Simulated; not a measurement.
# NiMn3N, PBE: a self-consistent calculation at fixed positions

Program: an electronic-structure code (development build), plane waves with its own PAW datasets. The cell is a known structure type with other elements put in, then strained and with its atoms displaced. It was generated, and needn't be a real material.

## Input

Lengths are in Å, energies in eV and positions fractional. Keys for the starting density, mixing and convergence are left out.

```yaml
crystal:
  lattice:
    - [3.976016, 0.00042, 0.00891]
    - [0.00042, 3.965549, 0.011324]
    - [0.00891, 0.011324, 3.980787]
  atoms:
    - { symbol: Ni, position: [0.024153, 0.011759, 0.031346] }
    - { symbol: Mn, position: [0.006044, 0.483993, 0.517472] }
    - { symbol: Mn, position: [0.500773, 0.978918, 0.521912] }
    - { symbol: Mn, position: [0.505197, 0.49925, 0.991956] }
    - { symbol: "N", position: [0.476924, 0.53447, 0.503762] }
kpoints:
  mp_grid: { grid: [5, 5, 5], shift: [0.5, 0.5, 0.5] }
magnetization:
  spin_polarized: false
scf:
  occupations: { method: fermi_dirac }
  lower_state_search: "off"
hamiltonian:
  pseudopotentials: { kind: paw }
  xc: pbe
basis:
  ecutwfc: 420
```

## Result

- Free energy: -17918.9475 eV per cell, -3583.7895 eV per atom (its zero depends on the PAW datasets)
- Energy extrapolated to zero smearing: -17918.7859 eV per cell
- Valence electrons: 68
- k-points at the start of the run: 63
- Spin: not polarised

Electrons near each atom are the smooth valence density's integral over a sphere (radii in Å: Ni 1.38, Mn 1.40, N 1.02). The spheres may overlap, only waves up to 11 Å⁻¹ are summed, and the values aren't ionic charges.

| Atom | Electrons |
|---|---|
| Ni 1 | 17.30 |
| Mn 2 | 14.72 |
| Mn 3 | 14.90 |
| Mn 4 | 14.67 |
| N 5 | 5.14 |

Long-wave Fourier components of the smooth valence density, as the integral over the cell of the density times exp(-iG·r), in electrons:

| h k l | d, Å | Re | Im |
|---|---|---|---|
| 0 0 1 | 3.981 | -0.80 | 0.71 |
| 1 0 0 | 3.976 | -0.81 | -2.89 |
| 0 1 0 | 3.966 | -0.66 | 0.06 |
| 1 0 1 | 2.819 | 5.50 | -4.24 |
| 0 1 1 | 2.817 | 5.75 | -4.92 |
| 1 1 0 | 2.808 | 6.05 | -5.37 |
| 1 -1 0 | 2.808 | 6.24 | 2.52 |
| 1 0 -1 | 2.807 | 6.21 | 2.59 |
| 0 1 -1 | 2.801 | 6.29 | 0.86 |
| 1 1 1 | 2.302 | 33.5 | -4.79 |
| 1 -1 -1 | 2.295 | 34.6 | -0.62 |
| 1 -1 1 | 2.293 | 33.6 | -8.30 |
| 1 1 -1 | 2.287 | 33.9 | 2.80 |
| 0 0 2 | 1.990 | 33.4 | -6.95 |

This state isn't known to be the ground state. Spin polarisation was switched off, and a magnetic state may lie much lower.
